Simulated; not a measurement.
# F6Sc2, revPBE: a self-consistent calculation at fixed positions

Program: an electronic-structure code (development build), plane waves with its own PAW datasets. The cell is a known structure type with other elements put in, at an estimated volume. It was generated, and needn't be a real material.

## Input

Lengths are in Å, energies in eV and positions fractional. Keys for the starting density, mixing and convergence are left out.

```yaml
crystal:
  lattice:
    - [5.597422, 0.0, 0.0]
    - [-2.798711, 4.847511, 0.0]
    - [-2.798711, 1.615834, 4.6843]
  atoms:
    - { symbol: F, position: [0.8103, 0.75, 0.75] }
    - { symbol: F, position: [0.25, 0.3103, 0.75] }
    - { symbol: F, position: [0.6897, 0.1897, 0.75] }
    - { symbol: F, position: [0.1897, 0.25, 0.25] }
    - { symbol: F, position: [0.75, 0.6897, 0.25] }
    - { symbol: F, position: [0.3103, 0.8103, 0.25] }
    - { symbol: Sc, position: [0.0, 0.0, 0.0] }
    - { symbol: Sc, position: [0.5, 0.5, 0.5] }
kpoints:
  mp_grid: { grid: [4, 4, 4], shift: [0.0, 0.0, 0.5] }
magnetization:
  spin_polarized: false
scf:
  occupations: { method: fermi_dirac }
  lower_state_search: "off"
hamiltonian:
  pseudopotentials: { kind: paw }
  xc: revpbe
basis:
  ecutwfc: 420
```

## Result

- Free energy: -9152.1094 eV per cell, -1144.0137 eV per atom (its zero depends on the PAW datasets)
- Energy extrapolated to zero smearing: -9152.1094 eV per cell
- Valence electrons: 64
- k-points at the start of the run: 10
- Spin: not polarised

Electrons near each atom are the smooth valence density's integral over a sphere (radii in Å: F 0.96, Sc 1.40). The spheres may overlap, only waves up to 11 Å⁻¹ are summed, and the values aren't ionic charges.

| Atom | Electrons |
|---|---|
| F 1 | 6.76 |
| F 2 | 6.76 |
| F 3 | 6.76 |
| F 4 | 6.76 |
| F 5 | 6.76 |
| F 6 | 6.76 |
| Sc 7 | 10.06 |
| Sc 8 | 10.06 |

Long-wave Fourier components of the smooth valence density, as its integral over the cell times exp(-iG·r), in electrons:

| h k l | d, Å | Re | Im |
|---|---|---|---|
| 0 1 1 | 3.990 | 25.6 | 0.00 |
| 1 0 -1 | 3.990 | 25.6 | 0.00 |
| 1 -1 0 | 3.990 | 25.6 | 0.00 |
| 0 1 -1 | 2.845 | 2.71 | 0.00 |
| 1 0 1 | 2.845 | 2.71 | 0.00 |
| 1 -1 -2 | 2.845 | 2.71 | 0.00 |
| 1 1 0 | 2.799 | -0.24 | 0.00 |
| 1 -2 -1 | 2.799 | -0.24 | 0.00 |
| 2 -1 -1 | 2.799 | -0.24 | 0.00 |
| 1 1 1 | 2.403 | -13.6 | 0.00 |
| 2 -1 0 | 2.403 | 13.6 | 0.00 |
| 2 -1 -2 | 2.403 | -13.6 | 0.00 |
| 1 1 -1 | 2.403 | 13.6 | 0.00 |
| 1 -2 0 | 2.403 | -13.6 | 0.00 |

This state isn't known to be the ground state.
